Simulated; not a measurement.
# Pb2Tl4Hf2S8, PBE: a self-consistent calculation at fixed positions

Program: an electronic-structure code (development build), plane waves with its own PAW datasets. The cell is a known structure type with other elements put in, then strained and with its atoms displaced. It was generated, and needn't be a real material.

## Input

Lengths are in Å, energies in eV and positions fractional. Keys for the starting density, mixing and convergence are left out.

```yaml
crystal:
  lattice:
    - [-0.053106, 7.891314, 0.192684]
    - [7.554767, -3.995641, -0.057398]
    - [2.124324, -0.164167, -6.299967]
  atoms:
    - { symbol: Pb, position: [0.628902, 0.003408, 0.751572] }
    - { symbol: Pb, position: [0.375619, 0.995565, 0.264205] }
    - { symbol: Tl, position: [0.625747, 0.496179, 0.782066] }
    - { symbol: Tl, position: [0.135719, 0.513622, 0.728659] }
    - { symbol: Tl, position: [0.38138, 0.499779, 0.231711] }
    - { symbol: Tl, position: [0.870082, 0.489078, 0.277811] }
    - { symbol: Hf, position: [0.116804, 0.990979, 0.757567] }
    - { symbol: Hf, position: [0.880269, 0.001428, 0.248514] }
    - { symbol: S, position: [0.19558, 0.189222, 0.00338] }
    - { symbol: S, position: [0.003831, 0.80395, 0.505135] }
    - { symbol: S, position: [0.796494, 0.800272, 0.007181] }
    - { symbol: S, position: [0.983603, 0.185592, 0.493419] }
    - { symbol: S, position: [0.453439, 0.219902, 0.533229] }
    - { symbol: S, position: [0.225492, 0.778869, 0.966296] }
    - { symbol: S, position: [0.542571, 0.78343, 0.468978] }
    - { symbol: S, position: [0.765804, 0.219521, 0.027201] }
kpoints:
  mp_grid: { grid: [3, 3, 3], shift: [0.0, 0.5, 0.0] }
magnetization:
  spin_polarized: false
scf:
  occupations: { method: fermi_dirac }
  lower_state_search: "off"
hamiltonian:
  pseudopotentials: { kind: paw }
  xc: pbe
basis:
  ecutwfc: 420
```

## Result

- Free energy: -108261.8766 eV per cell, -6766.3673 eV per atom (its zero depends on the PAW datasets)
- Energy extrapolated to zero smearing: -108261.8759 eV per cell
- Valence electrons: 180
- k-points at the start of the run: 14
- Spin: not polarised

Electrons near each atom are the smooth valence density's integral over a sphere (radii in Å: Pb 1.40, Tl 1.40, Hf 1.40, S 1.32). The spheres may overlap, only waves up to 11 Å⁻¹ are summed, and the values aren't ionic charges.

| Atom | Electrons |
|---|---|
| Pb 1 | 11.95 |
| Pb 2 | 11.95 |
| Tl 3 | 11.20 |
| Tl 4 | 11.20 |
| Tl 5 | 11.20 |
| Tl 6 | 11.20 |
| Hf 7 | 24.02 |
| Hf 8 | 24.04 |
| S 9 | 5.44 |
| S 10 | 5.46 |
| S 11 | 5.44 |
| S 12 | 5.47 |
| S 13 | 5.34 |
| S 14 | 5.39 |
| S 15 | 5.35 |
| S 16 | 5.37 |

Long-wave Fourier components of the smooth valence density, as its integral over the cell times exp(-iG·r), in electrons:

| h k l | d, Å | Re | Im |
|---|---|---|---|
| 0 1 0 | 7.146 | 38.0 | 1.34 |
| 1 0 0 | 6.911 | 21.7 | 1.04 |
| 1 -1 0 | 6.896 | 20.5 | -0.85 |
| 0 0 1 | 6.305 | 0.50 | -0.17 |
| 0 1 1 | 5.700 | -2.46 | -0.10 |
| 1 -1 -1 | 5.180 | -15.7 | 0.57 |
| 1 0 1 | 4.936 | 18.2 | 0.94 |
| 1 0 -1 | 4.423 | -16.5 | -0.07 |
| 1 -1 1 | 4.260 | 20.9 | -1.65 |
| 0 1 -1 | 4.128 | 2.21 | -0.01 |
| 1 1 0 | 4.082 | 21.2 | 1.45 |
| 1 -2 0 | 4.073 | 16.2 | 0.01 |
| 1 -2 -1 | 3.998 | -19.0 | 0.14 |
| 2 -1 0 | 3.942 | 0.12 | -0.14 |

This state isn't known to be the ground state.
